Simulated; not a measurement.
# Lu2Sb2, a composed functional: a self-consistent calculation at fixed positions

Program: an electronic-structure code (development build), plane waves with its own PAW datasets. The cell is a crystal's, with a point defect. It was generated, and needn't be a real material.

## Input

Lengths are in Å, energies in eV and positions fractional. Keys for the starting density, mixing and convergence are left out.

```yaml
crystal:
  lattice:
    - [-3.087127, 6.140559, 3.039596]
    - [3.068856, -0.027077, 3.075481]
    - [3.046593, 3.05242, -0.004814]
  atoms:
    - { symbol: Lu, position: [0.98188, 0.001111, 0.026238] }
    - { symbol: Sb, position: [0.509552, 0.467297, 0.963537] }
    - { symbol: Sb, position: [0.282189, 0.777794, 0.453499] }
    - { symbol: Lu, position: [0.733787, 0.21198, 0.533174] }
kpoints:
  mp_grid: { grid: [2, 3, 3], shift: [0, 0, 0] }
magnetization:
  spin_polarized: false
scf:
  occupations: { method: fermi_dirac }
hamiltonian:
  pseudopotentials: { kind: paw }
  xc:
    exchange: pbe
    correlation: pbe
    exx: { coeff: 0.222, omega: 0.119 }
basis:
  ecutwfc: 420
```

## Result

The hybrid ran on the mesh above. Its free energy and density were then corrected to a 3×5×5 mesh, by adding the change that a PBE run showed between the two meshes.

- Free energy: -42439.1242 eV per cell, -10609.7811 eV per atom (its zero depends on the PAW datasets)
- Valence electrons: 80
- k-points at the start of the run: 10
- Spin: not polarised

Electrons near each atom are the smooth valence density's integral over a sphere (radii in Å: Lu 1.40, Sb 1.40). The spheres may overlap, only waves up to 11 Å⁻¹ are summed, and the values aren't ionic charges.

| Atom | Electrons |
|---|---|
| Lu 1 | 22.80 |
| Sb 2 | 13.21 |
| Sb 3 | 13.08 |
| Lu 4 | 22.98 |

Long-wave Fourier components of the smooth valence density, as its integral over the cell times exp(-iG·r), in electrons:

| h k l | d, Å | Re | Im |
|---|---|---|---|
| 1 0 0 | 7.078 | 4.43 | 13.2 |
| 0 1 0 | 3.716 | 15.2 | -10.6 |
| 1 0 1 | 3.695 | 5.76 | -11.4 |
| 0 1 1 | 3.686 | 9.97 | 1.16 |
| 1 -1 0 | 3.567 | -0.36 | 2.41 |
| 2 0 0 | 3.539 | 0.56 | 3.07 |
| 0 0 1 | 3.532 | 0.27 | 0.18 |
| 1 1 1 | 3.525 | -0.56 | 1.04 |
| 1 1 0 | 3.069 | 50.9 | 5.64 |
| 2 0 1 | 3.068 | 52.4 | 1.02 |
| 1 -1 -1 | 3.062 | 50.1 | -0.98 |
| 2 -1 0 | 2.832 | 9.40 | -1.77 |
| 1 0 -1 | 2.806 | 16.8 | -1.28 |
| 2 1 1 | 2.803 | 14.6 | -9.66 |

This state isn't known to be the ground state.
